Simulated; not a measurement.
# Cr2Mn2F10W, a composed functional: a self-consistent calculation at fixed positions

Program: an electronic-structure code (development build), plane waves with its own PAW datasets. The cell is a crystal's, with a point defect. It was generated, and needn't be a real material.

## Input

Lengths are in Å, energies in eV and positions fractional. Keys for the starting density, mixing and convergence are left out.

```yaml
crystal:
  lattice:
    - [4.575566, 3.265874, 0.028099]
    - [4.546318, -3.224701, -0.119462]
    - [3.336963, -0.141563, -7.133907]
  atoms:
    - { symbol: Cr, position: [0.995282, 0.004262, 0.992621] }
    - { symbol: Cr, position: [0.014311, 0.984739, 0.499505] }
    - { symbol: Mn, position: [0.509533, 0.488996, 0.74456] }
    - { symbol: Mn, position: [0.505496, 0.501937, 0.25564] }
    - { symbol: F, position: [0.918095, 0.078649, 0.760255] }
    - { symbol: F, position: [0.07176, 0.917321, 0.253689] }
    - { symbol: F, position: [0.728279, 0.327135, 0.032559] }
    - { symbol: F, position: [0.697105, 0.283768, 0.458485] }
    - { symbol: F, position: [0.281542, 0.684884, 0.957938] }
    - { symbol: F, position: [0.301889, 0.722114, 0.533621] }
    - { symbol: F, position: [0.279973, 0.18958, 0.870835] }
    - { symbol: F, position: [0.776917, 0.733038, 0.63179] }
    - { symbol: F, position: [0.730577, 0.786208, 0.123355] }
    - { symbol: F, position: [0.209995, 0.265822, 0.387368] }
    - { symbol: W, position: [0.447956, 0.039158, 0.201264] }
kpoints:
  mp_grid: { grid: [4, 4, 3], shift: [0.5, 0.0, 0.0] }
magnetization:
  spin_polarized: false
scf:
  occupations: { method: fermi_dirac }
  lower_state_search: "off"
hamiltonian:
  pseudopotentials: { kind: paw }
  xc: { exchange: r2scan, correlation: pbesol }
basis:
  ecutwfc: 500
```

## Result

- Free energy: -33102.2560 eV per cell, -2206.8171 eV per atom (its zero depends on the PAW datasets)
- Energy extrapolated to zero smearing: -33101.9000 eV per cell
- Valence electrons: 142
- k-points at the start of the run: 24
- Spin: not polarised

Electrons near each atom are the smooth valence density's integral over a sphere (radii in Å: Cr 1.40, Mn 1.40, F 0.96, W 1.40). The spheres may overlap, only waves up to 11 Å⁻¹ are summed, and the values aren't ionic charges.

| Atom | Electrons |
|---|---|
| Cr 1 | 13.82 |
| Cr 2 | 13.89 |
| Mn 3 | 13.87 |
| Mn 4 | 14.19 |
| F 5 | 6.76 |
| F 6 | 6.76 |
| F 7 | 6.75 |
| F 8 | 6.75 |
| F 9 | 6.73 |
| F 10 | 6.79 |
| F 11 | 6.73 |
| F 12 | 6.72 |
| F 13 | 6.87 |
| F 14 | 6.77 |
| W 15 | 12.45 |

Long-wave Fourier components of the smooth valence density, as its integral over the cell times exp(-iG·r), in electrons:

| h k l | d, Å | Re | Im |
|---|---|---|---|
| 0 0 1 | 7.095 | 2.67 | -9.99 |
| 1 0 0 | 5.161 | -6.63 | -2.39 |
| 0 1 0 | 5.026 | 14.0 | -1.78 |
| 0 1 1 | 4.842 | 3.78 | -9.97 |
| 1 0 1 | 4.740 | -6.45 | 10.3 |
| 1 1 1 | 4.502 | -4.79 | 8.46 |
| 1 1 0 | 4.111 | 48.0 | -2.67 |
| 1 0 -1 | 3.771 | 0.07 | -6.87 |
| 0 1 -1 | 3.621 | 4.79 | 5.44 |
| 1 1 2 | 3.553 | 13.8 | 7.89 |
| 0 0 2 | 3.547 | 0.23 | -1.50 |
| 0 1 2 | 3.421 | 40.5 | -0.12 |
| 1 0 2 | 3.311 | 53.4 | 5.01 |
| 1 -1 0 | 3.243 | 42.0 | -7.96 |

This state isn't known to be the ground state.
